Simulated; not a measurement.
# Mn2C2O6, PBE: a self-consistent calculation at fixed positions

Program: an electronic-structure code (development build), plane waves with its own PAW datasets. The cell matches entry 1548822 of the Crystallography Open Database, at 1.006 times its volume per atom.

## Input

Lengths are in Å, energies in eV and positions fractional. Keys for the starting density, mixing and convergence are left out.

```yaml
crystal:
  lattice:
    - [2.39125181, 1.38059347, 5.22438171]
    - [-2.39125181, 1.38059347, 5.22438171]
    - [0.0, -2.76117691, 5.22438171]
  atoms:
    - { symbol: Mn, position: [0.0, 0.0, 0.0] }
    - { symbol: Mn, position: [0.5, 0.5, 0.5] }
    - { symbol: C, position: [0.25, 0.25, 0.25] }
    - { symbol: C, position: [0.75, 0.75, 0.75] }
    - { symbol: O, position: [0.5195, 0.9805, 0.25] }
    - { symbol: O, position: [0.25, 0.5195, 0.9805] }
    - { symbol: O, position: [0.9805, 0.25, 0.5195] }
    - { symbol: O, position: [0.4805, 0.0195, 0.75] }
    - { symbol: O, position: [0.75, 0.4805, 0.0195] }
    - { symbol: O, position: [0.0195, 0.75, 0.4805] }
kpoints:
  mp_grid: { grid: [5, 5, 5], shift: [0.0, 0.0, 0.0] }
magnetization:
  spin_polarized: true
scf:
  occupations: { method: fermi_dirac }
hamiltonian:
  pseudopotentials: { kind: paw }
  xc: pbe
basis:
  ecutwfc: 420
```

## Result

- Free energy: -11703.5561 eV per cell, -1170.3556 eV per atom (its zero depends on the PAW datasets)
- Energy extrapolated to zero smearing: -11703.5561 eV per cell
- Valence electrons: 74
- k-points at the start of the run: 63 (the crystal's symmetry wasn't imposed)
- Spin: collinear
- Total spin moment of the cell: about 0.0 μB

Electrons near each atom are the smooth valence density's integral over a sphere (radii in Å: Mn 1.40, C 1.06, O 0.95). The spheres may overlap, only waves up to 11 Å⁻¹ are summed, and the values aren't ionic charges. The spin moments are the program's own, from other spheres that don't overlap.

| Atom | Electrons | Spin moment, μB |
|---|---|---|
| Mn 1 | 14.03 | -4.18 |
| Mn 2 | 14.03 | 4.18 |
| C 3 | 5.93 | 0.00 |
| C 4 | 5.93 | 0.00 |
| O 5 | 5.97 | 0.00 |
| O 6 | 5.97 | 0.00 |
| O 7 | 5.97 | 0.00 |
| O 8 | 5.97 | 0.00 |
| O 9 | 5.97 | 0.00 |
| O 10 | 5.97 | 0.00 |

Long-wave Fourier components of the smooth valence density, as its integral over the cell times exp(-iG·r), in electrons:

| h k l | d, Å | Re | Im |
|---|---|---|---|
| 1 1 0 | 3.662 | 10.5 | 0.00 |
| 0 1 1 | 3.662 | 10.5 | 0.00 |
| 1 0 1 | 3.662 | 10.5 | 0.00 |
| 1 2 1 | 2.846 | 30.3 | 0.00 |
| 2 1 1 | 2.846 | 30.3 | 0.00 |
| 1 1 2 | 2.846 | 30.3 | 0.00 |
| 2 2 2 | 2.612 | -8.81 | 0.00 |
| 0 1 -1 | 2.391 | 11.6 | 0.00 |
| 1 0 -1 | 2.391 | 11.6 | 0.00 |
| 1 -1 0 | 2.391 | 11.6 | 0.00 |
| 1 2 0 | 2.174 | -15.1 | 0.00 |
| 2 1 0 | 2.174 | 15.1 | 0.00 |
| 0 2 1 | 2.174 | 15.1 | 0.00 |
| 2 0 1 | 2.174 | -15.1 | 0.00 |

This state isn't known to be the ground state.
